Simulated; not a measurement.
# In3B4, a composed functional: a self-consistent calculation at fixed positions

Program: an electronic-structure code (development build), plane waves with its own PAW datasets. The cell is a known structure type with other elements put in, at an estimated volume. It was generated, and needn't be a real material.

## Input

Lengths are in Å, energies in eV and positions fractional. Keys for the starting density, mixing and convergence are left out.

```yaml
crystal:
  lattice:
    - [0.0, 0.0, 3.533816]
    - [3.574517, 0.0, 0.0]
    - [1.787259, 7.79307, -1.766908]
  atoms:
    - { symbol: In, position: [0.1861, 0.8139, 0.3722] }
    - { symbol: In, position: [0.8139, 0.1861, 0.6278] }
    - { symbol: B, position: [0.3607, 0.6393, 0.7214] }
    - { symbol: B, position: [0.6393, 0.3607, 0.2786] }
    - { symbol: In, position: [0.5, 0.0, 0.0] }
    - { symbol: B, position: [0.9351, 0.5649, 0.8702] }
    - { symbol: B, position: [0.0649, 0.4351, 0.1298] }
kpoints:
  mp_grid: { grid: [3, 3, 2], shift: [0, 0, 0] }
magnetization:
  spin_polarized: false
scf:
  occupations: { method: fermi_dirac }
hamiltonian:
  pseudopotentials: { kind: paw }
  xc: { preset: r2scan0, exx: 0.252 }
basis:
  ecutwfc: 500
```

## Result

The hybrid ran on the mesh above. Its free energy and density were then corrected to a 5×5×3 mesh, by adding the change that an r2SCAN run showed between the two meshes.

- Free energy: -17453.6598 eV per cell, -2493.3800 eV per atom (its zero depends on the PAW datasets)
- Valence electrons: 51
- k-points at the start of the run: 10
- Spin: not polarised

Electrons near each atom are the smooth valence density's integral over a sphere (radii in Å: In 1.40, B 1.15). The spheres may overlap, only waves up to 11 Å⁻¹ are summed, and the values aren't ionic charges.

| Atom | Electrons |
|---|---|
| In 1 | 11.50 |
| In 2 | 11.50 |
| B 3 | 2.52 |
| B 4 | 2.52 |
| In 5 | 11.42 |
| B 6 | 2.57 |
| B 7 | 2.57 |

Long-wave Fourier components of the smooth valence density, as its integral over the cell times exp(-iG·r), in electrons:

| h k l | d, Å | Re | Im |
|---|---|---|---|
| 0 0 1 | 7.793 | -1.90 | 0.00 |
| 0 0 2 | 3.897 | 4.73 | 0.00 |
| 0 1 1 | 3.484 | 10.0 | 0.00 |
| 0 1 0 | 3.484 | 10.0 | 0.00 |
| 1 0 0 | 3.446 | -0.95 | 0.00 |
| 1 0 -1 | 3.446 | -0.95 | 0.00 |
| 0 1 2 | 2.945 | -5.08 | 0.00 |
| 0 1 -1 | 2.945 | -5.08 | 0.00 |
| 1 0 1 | 2.922 | -17.9 | 0.00 |
| 1 0 -2 | 2.922 | -18.0 | 0.00 |
| 0 0 3 | 2.598 | 15.9 | 0.00 |
| 1 1 0 | 2.513 | 6.40 | 0.00 |
| 1 -1 -1 | 2.513 | 6.41 | 0.00 |
| 1 1 1 | 2.392 | -15.8 | 0.00 |

This state isn't known to be the ground state.
